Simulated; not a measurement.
# F6NaTl2RhCo2Cr4, a composed functional: a self-consistent calculation at fixed positions

Program: an electronic-structure code (development build), plane waves with its own PAW datasets. The cell is a stack of two films. It was generated, and needn't be a real material.

## Input

Lengths are in Å, energies in eV and positions fractional. Keys for the starting density, mixing and convergence are left out.

```yaml
crystal:
  lattice:
    - [5.845878, 0.215007, -0.057186]
    - [3.109141, 5.198261, -0.024833]
    - [-0.102206, 0.007759, 10.745913]
  atoms:
    - { symbol: F, position: [0.14309, 0.720605, 0.07027] }
    - { symbol: F, position: [0.834614, 0.883722, 0.285078] }
    - { symbol: F, position: [0.799016, 0.431064, 0.280069] }
    - { symbol: F, position: [0.169343, 0.242507, 0.065669] }
    - { symbol: F, position: [0.318066, 0.382269, 0.289296] }
    - { symbol: F, position: [0.671301, 0.731006, 0.062831] }
    - { symbol: Na, position: [0.669386, 0.225733, 0.415237] }
    - { symbol: Tl, position: [0.299416, 0.931316, 0.297371] }
    - { symbol: Tl, position: [0.645826, 0.260207, 0.073785] }
    - { symbol: Rh, position: [0.9891, 0.57346, 0.179313] }
    - { symbol: Co, position: [0.80888, 0.497057, 0.764247] }
    - { symbol: Co, position: [0.126074, 0.859007, 0.881516] }
    - { symbol: Cr, position: [0.319075, 0.980901, 0.592505] }
    - { symbol: Cr, position: [0.823979, 0.995861, 0.61128] }
    - { symbol: Cr, position: [0.457405, 0.18233, 0.819726] }
    - { symbol: Cr, position: [0.34465, 0.488263, 0.587821] }
kpoints:
  mp_grid: { grid: [4, 4, 2], shift: [0.5, 0.0, 0.5] }
magnetization:
  spin_polarized: false
scf:
  occupations: { method: fermi_dirac }
  lower_state_search: "off"
hamiltonian:
  pseudopotentials: { kind: paw }
  xc:
    exchange: { pbe: { weight: 1.0, kappa: 0.758, mu: 0.1822 } }
    correlation: lda
basis:
  ecutwfc: 420
```

## Result

- Free energy: -59579.2510 eV per cell, -3723.7032 eV per atom (its zero depends on the PAW datasets)
- Energy extrapolated to zero smearing: -59578.6992 eV per cell
- Valence electrons: 184
- k-points at the start of the run: 16
- Spin: not polarised

Electrons near each atom are the smooth valence density's integral over a sphere (radii in Å: F 0.96, Na 1.40, Tl 1.40, Rh 1.40, Co 1.39, Cr 1.40). The spheres may overlap, only waves up to 11 Å⁻¹ are summed, and the values aren't ionic charges.

| Atom | Electrons |
|---|---|
| F 1 | 6.71 |
| F 2 | 6.72 |
| F 3 | 6.69 |
| F 4 | 6.65 |
| F 5 | 6.72 |
| F 6 | 6.67 |
| Na 7 | 8.59 |
| Tl 8 | 11.12 |
| Tl 9 | 11.14 |
| Rh 10 | 16.54 |
| Co 11 | 15.81 |
| Co 12 | 15.86 |
| Cr 13 | 12.77 |
| Cr 14 | 12.89 |
| Cr 15 | 12.68 |
| Cr 16 | 12.84 |

Long-wave Fourier components of the smooth valence density, as its integral over the cell times exp(-iG·r), in electrons:

| h k l | d, Å | Re | Im |
|---|---|---|---|
| 0 0 1 | 10.744 | 7.56 | -1.72 |
| 0 0 2 | 5.372 | -21.5 | -19.7 |
| 1 1 0 | 5.227 | 3.34 | 15.9 |
| 0 1 0 | 5.080 | 0.84 | -2.37 |
| 1 0 0 | 4.906 | 5.92 | -2.57 |
| 1 1 -1 | 4.730 | -12.0 | -12.7 |
| 1 1 1 | 4.671 | -3.53 | 9.04 |
| 0 1 1 | 4.597 | -8.03 | 21.2 |
| 0 1 -1 | 4.588 | -13.3 | -3.28 |
| 1 0 -1 | 4.493 | 14.1 | 9.44 |
| 1 0 1 | 4.434 | 19.4 | -9.59 |
| 1 1 -2 | 3.777 | 15.7 | -1.78 |
| 1 1 2 | 3.717 | 29.7 | 25.0 |
| 0 1 2 | 3.696 | 22.1 | 10.8 |

This state isn't known to be the ground state.
